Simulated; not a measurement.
# CoN6C6H3W, RPBE: a self-consistent calculation at fixed positions

Program: an electronic-structure code (development build), plane waves with its own PAW datasets. The cell is a crystal's, with a point defect. It was generated, and needn't be a real material.

## Input

Lengths are in Å, energies in eV and positions fractional. Keys for the starting density, mixing and convergence are left out.

```yaml
crystal:
  lattice:
    - [6.733032, -0.038584, -0.005528]
    - [-3.399931, 5.827418, -0.04071]
    - [-0.00493, -0.044773, 5.975032]
  atoms:
    - { symbol: Co, position: [0.005115, 0.003497, 0.002865], spin: -3.17 }
    - { symbol: "N", position: [0.375005, 0.996143, 0.318804] }
    - { symbol: "N", position: [0.998256, 0.37664, 0.328164] }
    - { symbol: "N", position: [0.618441, 0.621694, 0.319274] }
    - { symbol: "N", position: [0.994711, 0.620722, 0.683085] }
    - { symbol: "N", position: [0.627208, 0.006776, 0.679946] }
    - { symbol: "N", position: [0.379542, 0.370154, 0.668433] }
    - { symbol: C, position: [0.239182, 0.00649, 0.193506] }
    - { symbol: C, position: [0.007317, 0.239259, 0.186691] }
    - { symbol: C, position: [0.764349, 0.767289, 0.197735] }
    - { symbol: C, position: [0.993666, 0.758435, 0.806717] }
    - { symbol: C, position: [0.762534, 0.996121, 0.807444] }
    - { symbol: C, position: [0.233188, 0.236751, 0.795492] }
    - { symbol: H, position: [0.500942, 0.003757, 0.500604] }
    - { symbol: H, position: [0.000402, 0.49677, 0.497968] }
    - { symbol: H, position: [0.498581, 0.493904, 0.500603] }
    - { symbol: W, position: [0.356272, 0.693153, 0.947318], spin: -4.54 }
kpoints:
  mp_grid: { grid: [3, 3, 3], shift: [0.5, 0.0, 0.0] }
magnetization:
  spin_polarized: true
scf:
  occupations: { method: cold, width: 0.0798 }
hamiltonian:
  pseudopotentials: { kind: paw }
  xc: rpbe
basis:
  ecutwfc: 420
```

## Result

- Free energy: -19390.0424 eV per cell, -1140.5907 eV per atom (its zero depends on the PAW datasets)
- Valence electrons: 88
- Spin: collinear
- Total spin moment of the cell: about -6.0 μB

Electrons near each atom are the smooth valence density's integral over a sphere (radii in Å: Co 1.39, N 1.02, C 1.06, H 0.66, W 1.40). The spheres may overlap, only waves up to 11 Å⁻¹ are summed, and the values aren't ionic charges. The spin moments are the program's own, from other spheres that don't overlap.

| Atom | Electrons | Spin moment, μB |
|---|---|---|
| Co 1 | 17.77 | -0.94 |
| N 2 | 5.26 | -0.01 |
| N 3 | 5.15 | -0.02 |
| N 4 | 5.23 | -0.02 |
| N 5 | 5.32 | -0.01 |
| N 6 | 5.26 | -0.02 |
| N 7 | 5.28 | -0.01 |
| C 8 | 4.41 | -0.01 |
| C 9 | 4.20 | -0.01 |
| C 10 | 4.35 | -0.01 |
| C 11 | 4.51 | -0.02 |
| C 12 | 4.39 | -0.03 |
| C 13 | 4.38 | -0.03 |
| H 14 | 0.60 | -0.01 |
| H 15 | 0.63 | 0.00 |
| H 16 | 0.63 | 0.00 |
| W 17 | 11.94 | -2.84 |

Long-wave Fourier components of the smooth valence density, as its integral over the cell times exp(-iG·r), in electrons:

| h k l | d, Å | Re | Im |
|---|---|---|---|
| 0 0 1 | 5.974 | 19.2 | 3.46 |
| 1 -1 0 | 5.854 | 13.1 | 9.42 |
| 0 1 0 | 5.807 | 14.7 | 9.91 |
| 1 0 0 | 5.796 | 11.7 | -9.24 |
| 0 1 -1 | 4.196 | 18.7 | 10.2 |
| 1 -1 1 | 4.194 | 11.4 | 5.72 |
| 1 0 -1 | 4.179 | 11.4 | -5.66 |
| 1 -1 -1 | 4.169 | 16.2 | 9.85 |
| 1 0 1 | 4.141 | 15.3 | -9.15 |
| 0 1 1 | 4.133 | 13.2 | 7.39 |
| 1 -2 0 | 3.373 | 6.96 | 1.96 |
| 2 -1 0 | 3.366 | 6.76 | -1.66 |
| 1 1 0 | 3.340 | 5.97 | -3.27 |
| 0 0 2 | 2.987 | -2.54 | 3.81 |

This state isn't known to be the ground state.
